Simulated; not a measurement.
# OsCl2, PBE: a self-consistent calculation at fixed positions

Program: an electronic-structure code (development build), plane waves with its own PAW datasets. The cell is a known structure type with other elements put in, at an estimated volume. It was generated, and needn't be a real material.

## Input

Lengths are in Å, energies in eV and positions fractional. Keys for the starting density, mixing and convergence are left out.

```yaml
crystal:
  lattice:
    - [0.01446567, -1.88631401, 3.06016223]
    - [1.03181923, -1.57915766, -3.06016223]
    - [5.23042153, 1.57915766, 3.06016223]
  atoms:
    - { symbol: Os, position: [0.0, 0.0, 0.0] }
    - { symbol: Cl, position: [0.75, 0.25, 0.75] }
    - { symbol: Cl, position: [0.25, 0.75, 0.25] }
kpoints:
  mp_grid: { grid: [6, 6, 3], shift: [0.5, 0.5, 0.5] }
magnetization:
  spin_polarized: false
scf:
  occupations: { method: fermi_dirac, width: 0.0102 }
  lower_state_search: "off"
hamiltonian:
  pseudopotentials: { kind: paw }
  xc: pbe
basis:
  ecutwfc: 420
```

## Result

- Free energy: -13542.2376 eV per cell, -4514.0792 eV per atom (its zero depends on the PAW datasets)
- Energy extrapolated to zero smearing: -13542.2376 eV per cell
- Valence electrons: 30
- k-points at the start of the run: 33
- Spin: not polarised

Electrons near each atom are the smooth valence density's integral over a sphere (radii in Å: Os 1.40, Cl 1.28). The spheres may overlap, only waves up to 11 Å⁻¹ are summed, and the values aren't ionic charges.

| Atom | Electrons |
|---|---|
| Os 1 | 14.54 |
| Cl 2 | 6.20 |
| Cl 3 | 6.20 |

Long-wave Fourier components of the smooth valence density, as its integral over the cell times exp(-iG·r), in electrons:

| h k l | d, Å | Re | Im |
|---|---|---|---|
| 0 0 1 | 5.907 | 13.6 | 0.00 |
| 0 1 0 | 3.080 | 9.32 | 0.00 |
| 1 0 0 | 3.080 | 9.32 | 0.00 |
| 1 -1 1 | 3.060 | 9.26 | 0.00 |
| 0 0 2 | 2.953 | 2.29 | 0.00 |
| 0 1 -1 | 2.950 | 2.21 | 0.00 |
| 1 0 1 | 2.950 | 2.21 | 0.00 |
| 1 -1 0 | 2.930 | 2.21 | 0.00 |
| 0 1 1 | 2.554 | 12.7 | 0.00 |
| 1 0 -1 | 2.554 | 12.7 | 0.00 |
| 1 -1 2 | 2.545 | 12.6 | 0.00 |
| 1 0 2 | 2.346 | 6.73 | 0.00 |
| 0 1 -2 | 2.346 | 6.73 | 0.00 |
| 1 -1 -1 | 2.334 | 6.68 | 0.00 |

This state isn't known to be the ground state.
